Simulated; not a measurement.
# Mn3Sn2, r2SCAN: a self-consistent calculation at fixed positions

Program: an electronic-structure code (development build), plane waves with its own PAW datasets. The cell is a crystal's, with a point defect. It was generated, and needn't be a real material.

## Input

Lengths are in Å, energies in eV and positions fractional. Keys for the starting density, mixing and convergence are left out.

```yaml
crystal:
  lattice:
    - [2.127446, 3.733327, -0.028208]
    - [-2.222977, 3.788481, 0.126786]
    - [-0.192578, 0.070715, 5.183125]
  atoms:
    - { symbol: Mn, position: [0.294963, 0.432592, 0.705099] }
    - { symbol: Mn, position: [0.686054, 0.709229, 0.237918] }
    - { symbol: Mn, position: [0.988319, 0.02153, 0.468213] }
    - { symbol: Sn, position: [0.281662, 0.426579, 0.227611] }
    - { symbol: Sn, position: [0.617652, 0.756922, 0.748065] }
kpoints:
  mp_grid: { grid: [5, 5, 4], shift: [0.0, 0.5, 0.5] }
magnetization:
  spin_polarized: false
scf:
  occupations: { method: methfessel_paxton, width: 0.0265 }
  lower_state_search: "off"
hamiltonian:
  pseudopotentials: { kind: paw }
  xc: r2scan
basis:
  ecutwfc: 500
```

## Result

- Free energy: -23782.6818 eV per cell, -4756.5364 eV per atom (its zero depends on the PAW datasets)
- Energy extrapolated to zero smearing: -23782.6818 eV per cell
- Valence electrons: 73
- k-points at the start of the run: 50
- Spin: not polarised

Electrons near each atom are the smooth valence density's integral over a sphere (radii in Å: Mn 1.40, Sn 1.40). The spheres may overlap, only waves up to 11 Å⁻¹ are summed, and the values aren't ionic charges.

| Atom | Electrons |
|---|---|
| Mn 1 | 14.80 |
| Mn 2 | 14.88 |
| Mn 3 | 14.50 |
| Sn 4 | 12.74 |
| Sn 5 | 12.62 |

Long-wave Fourier components of the smooth valence density, as its integral over the cell times exp(-iG·r), in electrons:

| h k l | d, Å | Re | Im |
|---|---|---|---|
| 0 0 1 | 5.172 | -14.0 | -2.97 |
| 0 1 0 | 3.799 | -10.4 | 10.4 |
| 1 1 0 | 3.759 | -8.53 | 6.22 |
| 1 0 0 | 3.721 | -5.10 | -2.53 |
| 0 1 1 | 3.179 | -6.90 | 1.93 |
| 1 0 -1 | 3.094 | -15.9 | 7.02 |
| 1 1 1 | 3.078 | -13.5 | -0.47 |
| 1 1 -1 | 3.005 | -7.77 | -2.80 |
| 0 1 -1 | 2.956 | -10.7 | 3.58 |
| 1 0 1 | 2.952 | -3.70 | -3.56 |
| 0 0 2 | 2.586 | -22.5 | -4.98 |
| 0 1 2 | 2.217 | 20.1 | -0.48 |
| 1 2 0 | 2.193 | 26.7 | -22.2 |
| 1 0 -2 | 2.174 | 22.7 | -3.99 |

This state isn't known to be the ground state.
